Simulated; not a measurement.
# Ca2O4H4N, PBE: a self-consistent calculation at fixed positions

Program: an electronic-structure code (development build), plane waves with its own PAW datasets. The cell is a crystal's, with a point defect. It was generated, and needn't be a real material.

## Input

Lengths are in Å, energies in eV and positions fractional. Keys for the starting density, mixing and convergence are left out.

```yaml
crystal:
  lattice:
    - [3.597359, 0.014663, -4.911228]
    - [-1.80699, 3.122857, -0.015387]
    - [3.615936, -0.02313, 4.924834]
  atoms:
    - { symbol: Ca, position: [0.995813, 0.99257, 0.989424] }
    - { symbol: Ca, position: [0.506156, 0.992512, 0.504007] }
    - { symbol: O, position: [0.035939, 0.645777, 0.27659] }
    - { symbol: O, position: [0.547202, 0.657099, 0.78394] }
    - { symbol: O, position: [0.444722, 0.326965, 0.203237] }
    - { symbol: O, position: [0.950099, 0.349403, 0.723741] }
    - { symbol: H, position: [0.459487, 0.671064, 0.885039] }
    - { symbol: H, position: [0.945708, 0.6485, 0.377117] }
    - { symbol: H, position: [0.045659, 0.338151, 0.633429] }
    - { symbol: H, position: [0.543283, 0.346784, 0.122007] }
    - { symbol: "N", position: [0.078734, 0.026997, 0.529213] }
kpoints:
  mp_grid: { grid: [4, 6, 4], shift: [0.5, 0.5, 0.5] }
magnetization:
  spin_polarized: false
scf:
  occupations: { method: fermi_dirac }
  lower_state_search: "off"
hamiltonian:
  pseudopotentials: { kind: paw }
  xc: pbe
basis:
  ecutwfc: 420
```

## Result

- Free energy: -6351.2347 eV per cell, -577.3850 eV per atom (its zero depends on the PAW datasets)
- Energy extrapolated to zero smearing: -6351.1520 eV per cell
- Valence electrons: 53
- k-points at the start of the run: 48
- Spin: not polarised

Electrons near each atom are the smooth valence density's integral over a sphere (radii in Å: Ca 1.40, O 0.95, H 0.66, N 1.02). The spheres may overlap, only waves up to 11 Å⁻¹ are summed, and the values aren't ionic charges.

| Atom | Electrons |
|---|---|
| Ca 1 | 8.60 |
| Ca 2 | 8.54 |
| O 3 | 5.90 |
| O 4 | 5.89 |
| O 5 | 5.92 |
| O 6 | 5.92 |
| H 7 | 1.16 |
| H 8 | 1.28 |
| H 9 | 1.37 |
| H 10 | 1.30 |
| N 11 | 4.86 |

Long-wave Fourier components of the smooth valence density, as its integral over the cell times exp(-iG·r), in electrons:

| h k l | d, Å | Re | Im |
|---|---|---|---|
| 1 0 0 | 5.270 | 3.92 | -1.36 |
| 0 0 1 | 5.267 | -3.34 | 1.83 |
| 1 0 -1 | 4.918 | 10.5 | 0.75 |
| 0 1 -1 | 3.397 | -3.35 | -0.65 |
| 1 -1 0 | 3.378 | 3.31 | -1.09 |
| 1 -1 1 | 3.126 | -0.89 | 1.01 |
| 0 1 0 | 3.121 | 3.57 | -0.46 |
| 1 0 1 | 3.120 | -1.08 | 1.99 |
| 2 0 -1 | 2.903 | -2.46 | 2.67 |
| 1 0 -2 | 2.902 | 3.31 | -1.86 |
| 0 1 -2 | 2.647 | 28.5 | 0.66 |
| 1 1 -1 | 2.644 | -6.81 | 0.89 |
| 2 0 0 | 2.635 | 26.9 | -1.53 |
| 0 0 2 | 2.634 | -2.18 | -1.37 |

This state isn't known to be the ground state.
